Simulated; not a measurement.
# IrMn3N, a composed functional: a self-consistent calculation at fixed positions

Program: an electronic-structure code (development build), plane waves with its own PAW datasets. The cell is strained, with displaced atoms. It was generated, and needn't be a real material.

## Input

Lengths are in Å, energies in eV and positions fractional. Keys for the starting density, mixing and convergence are left out.

```yaml
crystal:
  lattice:
    - [3.946522, -0.007237, -0.016628]
    - [-0.007237, 3.981231, -0.038389]
    - [-0.016628, -0.038389, 3.884359]
  atoms:
    - { symbol: Ir, position: [0.981829, 0.003374, 0.993488], spin: 1.0 }
    - { symbol: Mn, position: [0.992337, 0.491688, 0.498694], spin: 4.5 }
    - { symbol: Mn, position: [0.531207, 0.00552, 0.523139], spin: 4.5 }
    - { symbol: Mn, position: [0.533924, 0.479242, 0.993749], spin: 4.5 }
    - { symbol: "N", position: [0.490864, 0.510792, 0.487937] }
kpoints:
  mp_grid: { grid: [3, 3, 3], shift: [0, 0, 0] }
magnetization:
  spin_polarized: true
scf:
  occupations: { method: fermi_dirac }
hamiltonian:
  pseudopotentials: { kind: paw }
  xc:
    exchange: pbe
    correlation: pbe
    exx: { coeff: 0.372, omega: 0.236 }
basis:
  ecutwfc: 420
```

## Result

The hybrid ran on the mesh above. Its free energy and density were then corrected to a 5×5×5 mesh, by adding the change that a PBE run showed between the two meshes.

- Free energy: -24016.7296 eV per cell, -4803.3459 eV per atom (its zero depends on the PAW datasets)
- Valence electrons: 67
- k-points at the start of the run: 14
- Spin: collinear
- Total spin moment of the cell: about 4.8 μB

Electrons near each atom are the smooth valence density's integral over a sphere (radii in Å: Ir 1.40, Mn 1.40, N 1.02). The spheres may overlap, only waves up to 11 Å⁻¹ are summed, and the values aren't ionic charges. The spin moments are the program's own, from other spheres that don't overlap.

| Atom | Electrons | Spin moment, μB |
|---|---|---|
| Ir 1 | 16.13 | 0.58 |
| Mn 2 | 14.80 | 3.63 |
| Mn 3 | 14.78 | 3.66 |
| Mn 4 | 14.90 | -3.46 |
| N 5 | 5.23 | -0.05 |

Long-wave Fourier components of the smooth valence density, as its integral over the cell times exp(-iG·r), in electrons:

| h k l | d, Å | Re | Im |
|---|---|---|---|
| 0 1 0 | 3.981 | -3.31 | -2.60 |
| 1 0 0 | 3.946 | -3.03 | 6.66 |
| 0 0 1 | 3.884 | -3.30 | 2.31 |
| 1 -1 0 | 2.808 | 2.05 | 0.03 |
| 0 1 -1 | 2.807 | 2.70 | -2.67 |
| 1 1 0 | 2.797 | 2.83 | 1.31 |
| 1 0 -1 | 2.780 | 2.88 | 2.22 |
| 1 0 1 | 2.756 | 1.99 | -0.25 |
| 0 1 1 | 2.753 | 2.83 | 0.90 |
| 1 1 -1 | 2.291 | 29.9 | -0.38 |
| 1 -1 1 | 2.284 | 29.1 | -4.33 |
| 1 -1 -1 | 2.267 | 29.1 | -2.84 |
| 1 1 1 | 2.249 | 28.8 | -1.77 |
| 0 2 0 | 1.990 | 29.8 | 1.65 |

This state isn't known to be the ground state.
